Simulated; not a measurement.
# K3In2Cl2O5, a composed functional: a self-consistent calculation at fixed positions

Program: an electronic-structure code (development build), plane waves with its own PAW datasets. The cell is a known structure type with other elements put in, at an estimated volume. It was generated, and needn't be a real material.

## Input

Lengths are in Å, energies in eV and positions fractional. Keys for the starting density, mixing and convergence are left out.

```yaml
crystal:
  lattice:
    - [0.0, 4.296743, 0.0]
    - [4.296743, 0.0, 0.0]
    - [2.148371, 2.148371, -12.643535]
  atoms:
    - { symbol: K, position: [0.5, 0.5, 0.0] }
    - { symbol: K, position: [0.3386, 0.3386, 0.3228] }
    - { symbol: K, position: [0.6614, 0.6614, 0.6772] }
    - { symbol: In, position: [0.0822, 0.0822, 0.8356] }
    - { symbol: In, position: [0.9178, 0.9178, 0.1644] }
    - { symbol: Cl, position: [0.2053, 0.2053, 0.5894] }
    - { symbol: Cl, position: [0.7947, 0.7947, 0.4106] }
    - { symbol: O, position: [0.594, 0.094, 0.812] }
    - { symbol: O, position: [0.094, 0.594, 0.812] }
    - { symbol: O, position: [0.406, 0.906, 0.188] }
    - { symbol: O, position: [0.906, 0.406, 0.188] }
    - { symbol: O, position: [0.0, 0.0, 0.0] }
kpoints:
  mp_grid: { grid: [4, 4, 2], shift: [0.5, 0.5, 0.0] }
magnetization:
  spin_polarized: false
scf:
  occupations: { method: fermi_dirac }
  lower_state_search: "off"
hamiltonian:
  pseudopotentials: { kind: paw }
  xc: { exchange: r2scan, correlation: pbesol }
total_charge: -2
basis:
  ecutwfc: 500
```

## Result

- Free energy: -20897.8960 eV per cell, -1741.4913 eV per atom (its zero depends on the PAW datasets)
- Energy extrapolated to zero smearing: -20897.8089 eV per cell
- Valence electrons: 99
- k-points at the start of the run: 12
- Spin: not polarised

Electrons near each atom are the smooth valence density's integral over a sphere (radii in Å: K 1.40, In 1.40, Cl 1.28, O 0.95). The spheres may overlap, only waves up to 11 Å⁻¹ are summed, and the values aren't ionic charges.

| Atom | Electrons |
|---|---|
| K 1 | 7.85 |
| K 2 | 7.90 |
| K 3 | 7.90 |
| In 4 | 11.57 |
| In 5 | 11.57 |
| Cl 6 | 6.29 |
| Cl 7 | 6.29 |
| O 8 | 5.65 |
| O 9 | 5.65 |
| O 10 | 5.65 |
| O 11 | 5.65 |
| O 12 | 5.72 |

Long-wave Fourier components of the smooth valence density, as its integral over the cell times exp(-iG·r), in electrons:

| h k l | d, Å | Re | Im |
|---|---|---|---|
| 0 0 1 | 12.643 | 17.3 | 0.00 |
| 0 0 2 | 6.322 | -17.6 | 0.00 |
| 0 1 0 | 4.236 | 11.3 | 0.00 |
| 1 0 0 | 4.236 | 11.3 | 0.00 |
| 0 1 1 | 4.236 | 11.3 | 0.00 |
| 1 0 1 | 4.236 | 11.3 | 0.00 |
| 0 0 3 | 4.215 | -12.9 | 0.00 |
| 0 1 2 | 3.828 | 4.64 | 0.00 |
| 0 1 -1 | 3.828 | 4.64 | 0.00 |
| 1 0 2 | 3.828 | 4.64 | 0.00 |
| 1 0 -1 | 3.828 | 4.64 | 0.00 |
| 0 1 3 | 3.275 | -9.97 | 0.00 |
| 0 1 -2 | 3.275 | -9.97 | 0.00 |
| 1 0 3 | 3.275 | -9.97 | 0.00 |

This state isn't known to be the ground state.
